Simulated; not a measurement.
# V2Rb2Se6, r2SCAN: a self-consistent calculation at fixed positions

Program: an electronic-structure code (development build), plane waves with its own PAW datasets. The cell is a known structure type with other elements put in, at an estimated volume. It was generated, and needn't be a real material.

## Input

Lengths are in Å, energies in eV and positions fractional. Keys for the starting density, mixing and convergence are left out.

```yaml
crystal:
  lattice:
    - [3.543411, 6.137366, 0.0]
    - [-3.543411, 6.137366, 0.0]
    - [0.0, 0.0, 5.935657]
  atoms:
    - { symbol: V, position: [0.0, 0.0, 0.0] }
    - { symbol: V, position: [0.0, 0.0, 0.5] }
    - { symbol: Rb, position: [0.3333, 0.3334, 0.75] }
    - { symbol: Rb, position: [0.6666, 0.6667, 0.25] }
    - { symbol: Se, position: [0.1684, 0.1684, 0.25] }
    - { symbol: Se, position: [0.8316, 0.3368, 0.75] }
    - { symbol: Se, position: [0.6632, 0.1684, 0.25] }
    - { symbol: Se, position: [0.8316, 0.8316, 0.75] }
    - { symbol: Se, position: [0.1684, 0.6632, 0.25] }
    - { symbol: Se, position: [0.3368, 0.8316, 0.75] }
kpoints:
  mp_grid: { grid: [3, 3, 3], shift: [0.0, 0.0, 0.5] }
magnetization:
  spin_polarized: false
scf:
  occupations: { method: fermi_dirac }
  lower_state_search: "off"
hamiltonian:
  pseudopotentials: { kind: paw }
  xc: r2scan
basis:
  ecutwfc: 500
```

## Result

- Free energy: -45267.8625 eV per cell, -4526.7863 eV per atom (its zero depends on the PAW datasets)
- Energy extrapolated to zero smearing: -45267.7479 eV per cell
- Valence electrons: 140
- k-points at the start of the run: 8
- Spin: not polarised

Electrons near each atom are the smooth valence density's integral over a sphere (radii in Å: V 1.40, Rb 1.40, Se 1.40). The spheres may overlap, only waves up to 11 Å⁻¹ are summed, and the values aren't ionic charges.

| Atom | Electrons |
|---|---|
| V 1 | 12.11 |
| V 2 | 12.11 |
| Rb 3 | 7.46 |
| Rb 4 | 7.46 |
| Se 5 | 14.99 |
| Se 6 | 14.99 |
| Se 7 | 14.99 |
| Se 8 | 14.99 |
| Se 9 | 14.99 |
| Se 10 | 14.99 |

Long-wave Fourier components of the smooth valence density, as its integral over the cell times exp(-iG·r), in electrons:

| h k l | d, Å | Re | Im |
|---|---|---|---|
| 0 1 0 | 6.137 | 28.9 | 0.00 |
| 1 0 0 | 6.137 | 28.9 | 0.00 |
| 1 1 0 | 6.137 | 28.9 | 0.00 |
| 0 1 1 | 4.267 | -13.0 | 0.00 |
| 0 1 -1 | 4.267 | 13.0 | 0.00 |
| 1 0 1 | 4.267 | -13.0 | 0.00 |
| 1 0 -1 | 4.267 | 13.0 | 0.00 |
| 1 1 1 | 4.267 | 13.0 | 0.00 |
| 1 1 -1 | 4.267 | -13.0 | 0.00 |
| 1 -1 0 | 3.543 | 4.19 | 0.01 |
| 1 2 0 | 3.543 | 4.19 | 0.00 |
| 2 1 0 | 3.543 | 4.19 | 0.00 |
| 0 2 0 | 3.069 | -20.6 | 0.00 |
| 2 0 0 | 3.069 | -20.6 | 0.00 |

This state isn't known to be the ground state.
